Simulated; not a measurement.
# PrCuSn3, a composed functional +U: a self-consistent calculation at fixed positions

Program: an electronic-structure code (development build), plane waves with its own PAW datasets. The cell is a known structure type with other elements put in, then strained and with its atoms displaced. It was generated, and needn't be a real material.

## Input

Lengths are in Å, energies in eV and positions fractional. Keys for the starting density, mixing and convergence are left out.

```yaml
crystal:
  lattice:
    - [-0.05435, 4.43648, -0.058898]
    - [4.509904, -0.05435, 0.002252]
    - [2.224971, 2.26445, -5.669884]
  atoms:
    - { symbol: Pr, position: [0.162872, 0.195886, 0.674951] }
    - { symbol: Cu, position: [0.551772, 0.576707, 0.947344] }
    - { symbol: Sn, position: [0.963598, 0.399852, 0.179611] }
    - { symbol: Sn, position: [0.41945, 0.936611, 0.194876] }
    - { symbol: Sn, position: [0.767697, 0.75618, 0.489448] }
kpoints:
  mp_grid: { grid: [5, 4, 3], shift: [0.5, 0.0, 0.0] }
magnetization:
  spin_polarized: false
scf:
  occupations: { method: cold, width: 0.0693 }
hamiltonian:
  pseudopotentials: { kind: paw }
  xc: { exchange: slater, correlation: none }
  hubbard:
    projectors: all-electron-ortho-atomic
    sites:
      - { species: Cu, l: d, u_eff: 1.28 }
      - { species: Pr, l: f, u_eff: 4.81 }
basis:
  ecutwfc: 420
```

## Result

- Free energy: -30326.5316 eV per cell, -6065.3063 eV per atom (its zero depends on the PAW datasets)
- Energy extrapolated to zero smearing: -30326.5301 eV per cell
- Valence electrons: 74
- k-points at the start of the run: 31
- Spin: not polarised

Electrons near each atom are the smooth valence density's integral over a sphere (radii in Å: Pr 1.40, Cu 1.40, Sn 1.40). The spheres may overlap, only waves up to 11 Å⁻¹ are summed, and the values aren't ionic charges.

| Atom | Electrons |
|---|---|
| Pr 1 | 10.31 |
| Cu 2 | 18.71 |
| Sn 3 | 12.45 |
| Sn 4 | 12.46 |
| Sn 5 | 12.55 |

Eigenvalues of the Hubbard occupation matrices (for one spin):

- Pr 1 4f: 0.01 0.01 0.01 0.01 0.01 0.02 0.99
- Cu 2 3d: 0.96 0.97 0.97 0.98 0.98

Long-wave Fourier components of the smooth valence density, as its integral over the cell times exp(-iG·r), in electrons:

| h k l | d, Å | Re | Im |
|---|---|---|---|
| 0 0 1 | 5.640 | 9.36 | -7.89 |
| 0 1 0 | 4.188 | -10.3 | 8.31 |
| 0 1 1 | 4.186 | -12.5 | -4.66 |
| 1 0 1 | 4.164 | -14.0 | -4.84 |
| 1 0 0 | 4.090 | -9.25 | 6.01 |
| 1 -1 0 | 3.201 | 12.8 | 5.41 |
| 1 1 1 | 3.124 | 11.1 | -3.81 |
| 1 0 2 | 2.906 | -19.5 | 3.86 |
| 0 1 -1 | 2.889 | -14.7 | 3.37 |
| 0 1 2 | 2.887 | -23.0 | 7.64 |
| 1 0 -1 | 2.831 | -14.7 | 0.56 |
| 0 0 2 | 2.820 | 5.09 | -5.17 |
| 1 -1 1 | 2.807 | -2.02 | 25.0 |
| 1 -1 -1 | 2.761 | -2.38 | -18.3 |

This state isn't known to be the ground state.
